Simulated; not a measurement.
# Br7LuS8Sb8, a composed functional: a self-consistent calculation at fixed positions

Program: an electronic-structure code (development build), plane waves with its own PAW datasets. The cell is a crystal's, with a point defect. It was generated, and needn't be a real material.

## Input

Lengths are in Å, energies in eV and positions fractional. Keys for the starting density, mixing and convergence are left out.

```yaml
crystal:
  lattice:
    - [7.830184, -0.023022, -0.016937]
    - [-0.027307, 9.475701, 0.022099]
    - [-0.016295, 0.017926, 7.536464]
  atoms:
    - { symbol: Br, position: [0.491858, 0.783852, 0.130654] }
    - { symbol: Lu, position: [0.493441, 0.79114, 0.560509] }
    - { symbol: Br, position: [0.470558, 0.191862, 0.403541] }
    - { symbol: Br, position: [0.46787, 0.17099, 0.827879] }
    - { symbol: Br, position: [0.987679, 0.645312, 0.089121] }
    - { symbol: Br, position: [0.993828, 0.659082, 0.635678] }
    - { symbol: Br, position: [0.967357, 0.303446, 0.389981] }
    - { symbol: Br, position: [0.95659, 0.318271, 0.856055] }
    - { symbol: S, position: [0.855362, 0.032821, 0.10695] }
    - { symbol: S, position: [0.814616, 0.04858, 0.612017] }
    - { symbol: S, position: [0.170711, 0.953791, 0.365164] }
    - { symbol: S, position: [0.16061, 0.952575, 0.886366] }
    - { symbol: S, position: [0.361692, 0.441752, 0.139236] }
    - { symbol: S, position: [0.321792, 0.427302, 0.608803] }
    - { symbol: S, position: [0.659182, 0.533458, 0.394653] }
    - { symbol: S, position: [0.684673, 0.565145, 0.854529] }
    - { symbol: Sb, position: [0.11327, 0.140665, 0.176566] }
    - { symbol: Sb, position: [0.141708, 0.110019, 0.61016] }
    - { symbol: Sb, position: [0.858677, 0.860939, 0.351291] }
    - { symbol: Sb, position: [0.873254, 0.87827, 0.90332] }
    - { symbol: Sb, position: [0.628617, 0.366278, 0.123284] }
    - { symbol: Sb, position: [0.652515, 0.359806, 0.647781] }
    - { symbol: Sb, position: [0.348215, 0.605401, 0.345334] }
    - { symbol: Sb, position: [0.381581, 0.630474, 0.890571] }
kpoints:
  mp_grid: { grid: [3, 2, 3], shift: [0.0, 0.0, 0.5] }
magnetization:
  spin_polarized: false
scf:
  occupations: { method: fermi_dirac }
  lower_state_search: "off"
hamiltonian:
  pseudopotentials: { kind: paw }
  xc: { exchange: { pbe: 0.49, rpbe: 0.51 }, correlation: pbe }
basis:
  ecutwfc: 420
```

## Result

- Free energy: -93382.3724 eV per cell, -3890.9322 eV per atom (its zero depends on the PAW datasets)
- Energy extrapolated to zero smearing: -93382.2603 eV per cell
- Valence electrons: 242
- k-points at the start of the run: 10
- Spin: not polarised

Electrons near each atom are the smooth valence density's integral over a sphere (radii in Å: Br 1.40, Lu 1.40, S 1.32, Sb 1.40). The spheres may overlap, only waves up to 11 Å⁻¹ are summed, and the values aren't ionic charges.

| Atom | Electrons |
|---|---|
| Br 1 | 6.28 |
| Lu 2 | 22.80 |
| Br 3 | 6.13 |
| Br 4 | 6.13 |
| Br 5 | 6.07 |
| Br 6 | 6.05 |
| Br 7 | 6.18 |
| Br 8 | 6.10 |
| S 9 | 5.84 |
| S 10 | 5.28 |
| S 11 | 5.59 |
| S 12 | 5.42 |
| S 13 | 5.79 |
| S 14 | 5.26 |
| S 15 | 5.43 |
| S 16 | 5.37 |
| Sb 17 | 13.28 |
| Sb 18 | 13.08 |
| Sb 19 | 13.03 |
| Sb 20 | 13.38 |
| Sb 21 | 13.15 |
| Sb 22 | 13.06 |
| Sb 23 | 13.46 |
| Sb 24 | 13.17 |

Long-wave Fourier components of the smooth valence density, as its integral over the cell times exp(-iG·r), in electrons:

| h k l | d, Å | Re | Im |
|---|---|---|---|
| 0 1 0 | 9.476 | 1.00 | 13.8 |
| 1 0 0 | 7.830 | -15.3 | 1.83 |
| 0 0 1 | 7.536 | -17.2 | 0.51 |
| 1 -1 0 | 6.053 | 42.6 | 14.3 |
| 1 1 0 | 6.019 | 44.0 | -18.0 |
| 0 1 1 | 5.912 | -9.66 | -5.12 |
| 0 1 -1 | 5.885 | -4.46 | -7.03 |
| 1 0 -1 | 5.442 | 21.1 | 13.4 |
| 1 0 1 | 5.418 | 11.0 | -1.70 |
| 0 2 0 | 4.738 | -15.2 | 4.44 |
| 1 -1 -1 | 4.734 | 1.51 | -0.78 |
| 1 -1 1 | 4.705 | 9.12 | -23.5 |
| 1 1 -1 | 4.704 | 2.24 | 22.9 |
| 1 1 1 | 4.702 | 16.3 | 15.0 |

This state isn't known to be the ground state.
